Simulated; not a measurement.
# Co2CrGePBO4, r2SCAN: a self-consistent calculation at fixed positions

Program: an electronic-structure code (development build), plane waves with its own PAW datasets. The cell is a stack of two films. It was generated, and needn't be a real material.

## Input

Lengths are in Å, energies in eV and positions fractional. Keys for the starting density, mixing and convergence are left out.

```yaml
crystal:
  lattice:
    - [4.326549, 0.002685, 0.007195]
    - [2.074462, 3.702028, 0.002978]
    - [0.012615, -0.000962, 7.592465]
  atoms:
    - { symbol: Co, position: [0.882519, 0.418726, 0.150075], spin: 3.0 }
    - { symbol: Co, position: [0.57208, 0.093846, 0.347542], spin: 3.0 }
    - { symbol: Cr, position: [0.570589, 0.069505, 0.062192], spin: 3.0 }
    - { symbol: Ge, position: [0.226871, 0.754397, 0.250182] }
    - { symbol: P, position: [0.829991, 0.596458, 0.714093] }
    - { symbol: B, position: [0.476672, 0.26964, 0.838056] }
    - { symbol: O, position: [0.732904, 0.893097, 0.850554] }
    - { symbol: O, position: [0.178833, 0.285148, 0.777561] }
    - { symbol: O, position: [0.567898, 0.472338, 0.702434] }
    - { symbol: O, position: [0.8618, 0.715263, 0.501996] }
kpoints:
  mp_grid: { grid: [5, 5, 3], shift: [0.0, 0.5, 0.5] }
magnetization:
  spin_polarized: true
scf:
  occupations: { method: methfessel_paxton, width: 0.0348 }
hamiltonian:
  pseudopotentials: { kind: paw }
  xc: r2scan
basis:
  ecutwfc: 500
```

## Result

- Free energy: -21134.9153 eV per cell, -2113.4915 eV per atom (its zero depends on the PAW datasets)
- Energy extrapolated to zero smearing: -21134.9154 eV per cell
- Valence electrons: 94
- k-points at the start of the run: 38
- Spin: collinear
- Total spin moment of the cell: about 2.3 μB

Electrons near each atom are the smooth valence density's integral over a sphere (radii in Å: Co 1.39, Cr 1.40, Ge 1.40, P 1.39, B 1.15, O 0.95). The spheres may overlap, only waves up to 11 Å⁻¹ are summed, and the values aren't ionic charges. The spin moments are the program's own, from other spheres that don't overlap.

| Atom | Electrons | Spin moment, μB |
|---|---|---|
| Co 1 | 16.47 | -1.89 |
| Co 2 | 16.85 | 1.58 |
| Cr 3 | 14.42 | 1.80 |
| Ge 4 | 13.06 | -0.04 |
| P 5 | 9.53 | 0.01 |
| B 6 | 5.20 | -0.03 |
| O 7 | 6.23 | 0.02 |
| O 8 | 6.19 | 0.01 |
| O 9 | 6.11 | 0.00 |
| O 10 | 5.76 | 0.02 |

Long-wave Fourier components of the smooth valence density, as its integral over the cell times exp(-iG·r), in electrons:

| h k l | d, Å | Re | Im |
|---|---|---|---|
| 0 0 1 | 7.592 | 9.60 | -22.3 |
| 0 0 2 | 3.796 | -20.3 | -3.79 |
| 1 0 0 | 3.773 | -10.6 | 17.3 |
| 0 1 0 | 3.701 | 4.01 | -6.33 |
| 1 1 0 | 3.697 | -17.1 | 12.3 |
| 1 0 1 | 3.383 | 1.86 | 4.32 |
| 1 0 -1 | 3.375 | 0.79 | 2.17 |
| 1 1 1 | 3.327 | -1.60 | -9.05 |
| 0 1 -1 | 3.327 | -0.43 | -0.48 |
| 0 1 1 | 3.326 | 0.38 | -15.7 |
| 1 1 -1 | 3.320 | -6.44 | -2.36 |
| 1 0 2 | 2.680 | 2.57 | -1.27 |
| 1 0 -2 | 2.672 | -6.21 | 22.2 |
| 1 1 2 | 2.652 | -30.4 | 2.53 |

This state isn't known to be the ground state.
